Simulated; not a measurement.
# Li2SnAg, r2SCAN: a self-consistent calculation at fixed positions

Program: an electronic-structure code (development build), plane waves with its own PAW datasets. The cell matches entry 1509448 of the Crystallography Open Database, at 1.015 times its volume per atom.

## Input

Lengths are in Å, energies in eV and positions fractional. Keys for the starting density, mixing and convergence are left out.

```yaml
crystal:
  lattice:
    - [0.0, 3.292155, 3.292155]
    - [3.292155, 0.0, 3.292155]
    - [3.292155, 3.292155, 0.0]
  atoms:
    - { symbol: Li, position: [0.25, 0.25, 0.25] }
    - { symbol: Li, position: [0.75, 0.75, 0.75] }
    - { symbol: Sn, position: [0.5, 0.5, 0.5] }
    - { symbol: Ag, position: [0.0, 0.0, 0.0] }
kpoints:
  mp_grid: { grid: [5, 5, 5], shift: [0.0, 0.0, 0.0] }
magnetization:
  spin_polarized: false
scf:
  occupations: { method: fermi_dirac }
  lower_state_search: "off"
hamiltonian:
  pseudopotentials: { kind: paw }
  xc: r2scan
basis:
  ecutwfc: 500
```

## Result

- Free energy: -14054.0218 eV per cell, -3513.5054 eV per atom (its zero depends on the PAW datasets)
- Energy extrapolated to zero smearing: -14054.0008 eV per cell
- Valence electrons: 39
- k-points at the start of the run: 10
- Spin: not polarised

Electrons near each atom are the smooth valence density's integral over a sphere (radii in Å: Li 1.40, Sn 1.40, Ag 1.40). The spheres may overlap, only waves up to 11 Å⁻¹ are summed, and the values aren't ionic charges.

| Atom | Electrons |
|---|---|
| Li 1 | 2.78 |
| Li 2 | 2.78 |
| Sn 3 | 12.22 |
| Ag 4 | 17.99 |

Long-wave Fourier components of the smooth valence density, as the integral over the cell of the density times exp(-iG·r), in electrons:

| h k l | d, Å | Re | Im |
|---|---|---|---|
| 0 0 1 | 3.801 | 4.84 | 0.00 |
| 0 1 0 | 3.801 | 4.84 | 0.00 |
| 1 0 0 | 3.801 | 4.84 | 0.00 |
| 1 1 1 | 3.801 | 4.84 | 0.00 |
| 0 1 1 | 3.292 | 18.4 | 0.00 |
| 1 0 1 | 3.292 | 18.4 | 0.00 |
| 1 1 0 | 3.292 | 18.4 | 0.00 |
| 0 1 -1 | 2.328 | 19.5 | 0.00 |
| 1 0 -1 | 2.328 | 19.5 | 0.00 |
| 1 1 2 | 2.328 | 19.5 | 0.00 |
| 1 2 1 | 2.328 | 19.5 | 0.00 |
| 1 -1 0 | 2.328 | 19.5 | 0.00 |
| 2 1 1 | 2.328 | 19.5 | 0.00 |
| 1 1 -1 | 1.985 | 3.14 | 0.00 |

This state isn't known to be the ground state.
